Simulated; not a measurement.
# Sb2Na2TiO, PBE +U: a self-consistent calculation at fixed positions

Program: an electronic-structure code (development build), plane waves with its own PAW datasets. The cell is a crystal's, with a point defect. It was generated, and needn't be a real material.

## Input

Lengths are in Å, energies in eV and positions fractional. Keys for the starting density, mixing and convergence are left out.

```yaml
crystal:
  lattice:
    - [-0.0638, 4.158589, -0.012092]
    - [4.204096, -0.0638, 0.087477]
    - [1.895746, 2.071502, -8.216397]
  atoms:
    - { symbol: Sb, position: [0.079057, 0.111591, 0.744096] }
    - { symbol: Sb, position: [0.855484, 0.833591, 0.221196] }
    - { symbol: Na, position: [0.349964, 0.313042, 0.352849] }
    - { symbol: Na, position: [0.712673, 0.692018, 0.646215] }
    - { symbol: Ti, position: [0.025186, 0.501728, 0.003693], spin: -1.93 }
    - { symbol: O, position: [0.501718, 0.553758, 0.015269] }
kpoints:
  mp_grid: { grid: [5, 5, 3], shift: [0.5, 0.0, 0.5] }
magnetization:
  spin_polarized: true
scf:
  occupations: { method: gaussian, width: 0.0125 }
  lower_state_search: "off"
hamiltonian:
  pseudopotentials: { kind: paw }
  xc: pbe
  hubbard:
    projectors: all-electron-ortho-atomic
    sites: [{ species: Ti, l: d, u_eff: 4.89 }]
basis:
  ecutwfc: 420
```

## Result

- Free energy: -19006.0200 eV per cell, -3167.6700 eV per atom (its zero depends on the PAW datasets)
- Valence electrons: 66
- Spin: collinear
- Total spin moment of the cell: about -0.5 μB

Electrons near each atom are the smooth valence density's integral over a sphere (radii in Å: Sb 1.40, Na 1.40, Ti 1.40, O 0.95). The spheres may overlap, only waves up to 11 Å⁻¹ are summed, and the values aren't ionic charges. The spin moments are the program's own, from other spheres that don't overlap.

| Atom | Electrons | Spin moment, μB |
|---|---|---|
| Sb 1 | 13.08 | 0.05 |
| Sb 2 | 13.14 | 0.10 |
| Na 3 | 8.31 | 0.01 |
| Na 4 | 8.36 | 0.01 |
| Ti 5 | 10.83 | -0.70 |
| O 6 | 5.57 | 0.11 |

Eigenvalues of the Hubbard occupation matrices (spin up; spin down):

- Ti 5 3d: 0.05 0.08 0.08 0.20 0.29; 0.10 0.10 0.26 0.37 0.95

Long-wave Fourier components of the smooth valence density, as its integral over the cell times exp(-iG·r), in electrons:

| h k l | d, Å | Re | Im |
|---|---|---|---|
| 0 0 1 | 8.249 | 8.56 | -0.62 |
| 0 0 2 | 4.124 | -11.4 | -6.19 |
| 0 1 0 | 4.111 | -5.25 | 4.33 |
| 1 0 1 | 4.036 | 11.2 | 5.05 |
| 0 1 1 | 4.030 | -4.01 | 7.53 |
| 1 0 0 | 4.026 | 13.7 | 3.27 |
| 0 1 -1 | 3.407 | -13.1 | -0.10 |
| 1 0 2 | 3.324 | 4.62 | -8.59 |
| 1 0 -1 | 3.308 | 4.83 | -5.24 |
| 0 1 2 | 3.272 | -7.23 | -1.06 |
| 1 -1 0 | 3.000 | 27.6 | 0.67 |
| 1 1 1 | 2.911 | 25.0 | 4.85 |
| 1 -1 1 | 2.850 | -12.5 | 3.36 |
| 1 -1 -1 | 2.790 | -5.98 | 3.54 |

This state isn't known to be the ground state.
